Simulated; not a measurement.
# Ge2BLi4, PBE: a self-consistent calculation at fixed positions

Program: an electronic-structure code (development build), plane waves with its own PAW datasets. The cell is strained, with displaced atoms. It was generated, and needn't be a real material.

## Input

Lengths are in Å, energies in eV and positions fractional. Keys for the starting density, mixing and convergence are left out.

```yaml
crystal:
  lattice:
    - [4.469861, -0.066682, 0.012247]
    - [-2.292679, 3.865147, 0.081149]
    - [-2.237412, 1.448578, 6.357355]
  atoms:
    - { symbol: Ge, position: [0.396578, 0.602034, 0.191127] }
    - { symbol: Ge, position: [0.316748, 0.762805, 0.809614] }
    - { symbol: B, position: [0.085798, 0.881524, 0.372849] }
    - { symbol: Li, position: [0.872597, 0.178306, 0.51422] }
    - { symbol: Li, position: [0.679994, 0.279259, 0.100778] }
    - { symbol: Li, position: [0.982449, 0.011541, 0.994541] }
    - { symbol: Li, position: [0.554908, 0.482747, 0.631683] }
kpoints:
  mp_grid: { grid: [5, 5, 3], shift: [0.5, 0.5, 0.0] }
magnetization:
  spin_polarized: false
scf:
  occupations: { method: fermi_dirac }
  lower_state_search: "off"
hamiltonian:
  pseudopotentials: { kind: paw }
  xc: pbe
basis:
  ecutwfc: 420
```

## Result

- Free energy: -9563.4547 eV per cell, -1366.2078 eV per atom (its zero depends on the PAW datasets)
- Energy extrapolated to zero smearing: -9563.4176 eV per cell
- Valence electrons: 43
- k-points at the start of the run: 38
- Spin: not polarised

Electrons near each atom are the smooth valence density's integral over a sphere (radii in Å: Ge 1.40, B 1.15, Li 1.40). The spheres may overlap, only waves up to 11 Å⁻¹ are summed, and the values aren't ionic charges.

| Atom | Electrons |
|---|---|
| Ge 1 | 12.87 |
| Ge 2 | 12.88 |
| B 3 | 2.19 |
| Li 4 | 2.59 |
| Li 5 | 2.79 |
| Li 6 | 2.83 |
| Li 7 | 2.66 |

Long-wave Fourier components of the smooth valence density, as its integral over the cell times exp(-iG·r), in electrons:

| h k l | d, Å | Re | Im |
|---|---|---|---|
| 0 0 1 | 6.330 | 7.83 | -1.07 |
| 1 -1 -1 | 3.843 | -7.82 | 14.9 |
| 1 0 0 | 3.755 | -10.8 | -13.1 |
| 0 1 0 | 3.720 | -5.90 | 14.2 |
| 0 1 1 | 3.606 | -5.37 | 12.3 |
| 1 -1 0 | 3.594 | -5.12 | 12.3 |
| 1 0 -1 | 3.502 | -7.21 | -7.47 |
| 0 0 2 | 3.165 | -10.6 | -2.32 |
| 1 -1 -2 | 3.044 | 1.56 | 0.23 |
| 1 0 1 | 3.012 | -1.27 | -3.01 |
| 0 1 -1 | 2.917 | 2.55 | -1.04 |
| 0 1 2 | 2.758 | 2.05 | -4.64 |
| 1 -1 1 | 2.701 | 2.11 | -5.10 |
| 1 0 -2 | 2.653 | 6.04 | 6.39 |

This state isn't known to be the ground state.
